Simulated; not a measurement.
# Te6Ta3, revPBE: a self-consistent calculation at fixed positions

Program: an electronic-structure code (development build), plane waves with its own PAW datasets. The cell is a known structure type with other elements put in, then strained and with its atoms displaced. It was generated, and needn't be a real material.

## Input

Lengths are in Å, energies in eV and positions fractional. Keys for the starting density, mixing and convergence are left out.

```yaml
crystal:
  lattice:
    - [5.764041, -0.003314, 0.001082]
    - [-2.88489, 4.99372, -0.000721]
    - [0.001485, -0.000285, 7.908528]
  atoms:
    - { symbol: Te, position: [0.114119, 0.291606, 0.540726] }
    - { symbol: Te, position: [0.832583, 0.12322, 0.861541] }
    - { symbol: Te, position: [0.627514, 0.802518, 0.17178] }
    - { symbol: Te, position: [0.837552, 0.658988, 0.505052] }
    - { symbol: Te, position: [0.192508, 0.896316, 0.859976] }
    - { symbol: Te, position: [0.260193, 0.150571, 0.117822] }
    - { symbol: Ta, position: [0.431082, 0.940661, 0.532626] }
    - { symbol: Ta, position: [0.511653, 0.503527, 0.845571] }
    - { symbol: Ta, position: [0.95312, 0.471958, 0.188848] }
kpoints:
  mp_grid: { grid: [4, 4, 3], shift: [0.0, 0.0, 0.0] }
magnetization:
  spin_polarized: false
scf:
  occupations: { method: fermi_dirac }
  lower_state_search: "off"
hamiltonian:
  pseudopotentials: { kind: paw }
  xc: revpbe
basis:
  ecutwfc: 420
```

## Result

- Free energy: -71732.4670 eV per cell, -7970.2741 eV per atom (its zero depends on the PAW datasets)
- Energy extrapolated to zero smearing: -71732.3005 eV per cell
- Valence electrons: 135
- k-points at the start of the run: 26
- Spin: not polarised

Electrons near each atom are the smooth valence density's integral over a sphere (radii in Å: Te 1.40, Ta 1.40). The spheres may overlap, only waves up to 11 Å⁻¹ are summed, and the values aren't ionic charges.

| Atom | Electrons |
|---|---|
| Te 1 | 14.06 |
| Te 2 | 14.13 |
| Te 3 | 14.08 |
| Te 4 | 14.09 |
| Te 5 | 14.33 |
| Te 6 | 14.31 |
| Ta 7 | 10.78 |
| Ta 8 | 10.90 |
| Ta 9 | 10.77 |

Long-wave Fourier components of the smooth valence density, as the integral over the cell of the density times exp(-iG·r), in electrons:

| h k l | d, Å | Re | Im |
|---|---|---|---|
| 0 0 1 | 7.909 | 7.18 | 5.00 |
| 1 -1 0 | 4.994 | 10.3 | 1.08 |
| 0 1 0 | 4.992 | 10.3 | 1.03 |
| 1 0 0 | 4.989 | 8.16 | -2.53 |
| 1 -1 1 | 4.223 | 6.81 | -0.85 |
| 1 -1 -1 | 4.222 | 4.02 | 0.53 |
| 0 1 -1 | 4.221 | 6.91 | -12.3 |
| 0 1 1 | 4.221 | 15.9 | 2.01 |
| 1 0 1 | 4.220 | -2.37 | -1.55 |
| 1 0 -1 | 4.219 | -11.3 | -3.81 |
| 0 0 2 | 3.954 | 10.6 | -6.07 |
| 1 -1 2 | 3.101 | 7.59 | -10.9 |
| 0 1 -2 | 3.100 | 4.86 | -6.11 |
| 1 -1 -2 | 3.100 | -0.86 | -1.05 |

This state isn't known to be the ground state.
